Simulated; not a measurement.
# RbAg, r2SCAN: a self-consistent calculation at fixed positions

Program: an electronic-structure code (development build), plane waves with its own PAW datasets. The cell is a known structure type with other elements put in, then strained and with its atoms displaced. It was generated, and needn't be a real material.

## Input

Lengths are in Å, energies in eV and positions fractional. Keys for the starting density, mixing and convergence are left out.

```yaml
crystal:
  lattice:
    - [4.018357, 0.00164, 0.001276]
    - [0.00164, 4.008155, 0.000302]
    - [0.001276, 0.000302, 4.013189]
  atoms:
    - { symbol: Rb, position: [0.964311, 0.012948, 0.974463] }
    - { symbol: Ag, position: [0.518015, 0.462002, 0.537938] }
kpoints:
  mp_grid: { grid: [5, 5, 5], shift: [0.5, 0.0, 0.5] }
magnetization:
  spin_polarized: false
scf:
  occupations: { method: fermi_dirac }
  lower_state_search: "off"
hamiltonian:
  pseudopotentials: { kind: paw }
  xc: r2scan
basis:
  ecutwfc: 500
```

## Result

- Free energy: -10881.4259 eV per cell, -5440.7129 eV per atom (its zero depends on the PAW datasets)
- Energy extrapolated to zero smearing: -10881.4228 eV per cell
- Valence electrons: 28
- k-points at the start of the run: 63
- Spin: not polarised

Electrons near each atom are the smooth valence density's integral over a sphere (radii in Å: Rb 1.40, Ag 1.40). The spheres may overlap, only waves up to 11 Å⁻¹ are summed, and the values aren't ionic charges.

| Atom | Electrons |
|---|---|
| Rb 1 | 7.50 |
| Ag 2 | 18.03 |

Long-wave Fourier components of the smooth valence density, as its integral over the cell times exp(-iG·r), in electrons:

| h k l | d, Å | Re | Im |
|---|---|---|---|
| 1 0 0 | 4.018 | -9.52 | 2.93 |
| 0 0 1 | 4.013 | -9.12 | 4.43 |
| 0 1 0 | 4.008 | -9.07 | -4.00 |
| 1 0 1 | 2.841 | 15.0 | -2.74 |
| 1 1 0 | 2.839 | 15.9 | 2.07 |
| 1 0 -1 | 2.839 | 15.9 | 1.76 |
| 1 -1 0 | 2.837 | 15.1 | -3.03 |
| 0 1 1 | 2.836 | 16.0 | 0.31 |
| 0 1 -1 | 2.836 | 14.5 | 4.66 |
| 1 1 1 | 2.318 | -7.35 | 1.95 |
| 1 1 -1 | 2.317 | -6.63 | -3.62 |
| 1 -1 1 | 2.317 | -5.86 | 6.81 |
| 1 -1 -1 | 2.316 | -7.25 | 1.53 |
| 2 0 0 | 2.009 | 9.89 | -1.10 |

This state isn't known to be the ground state.
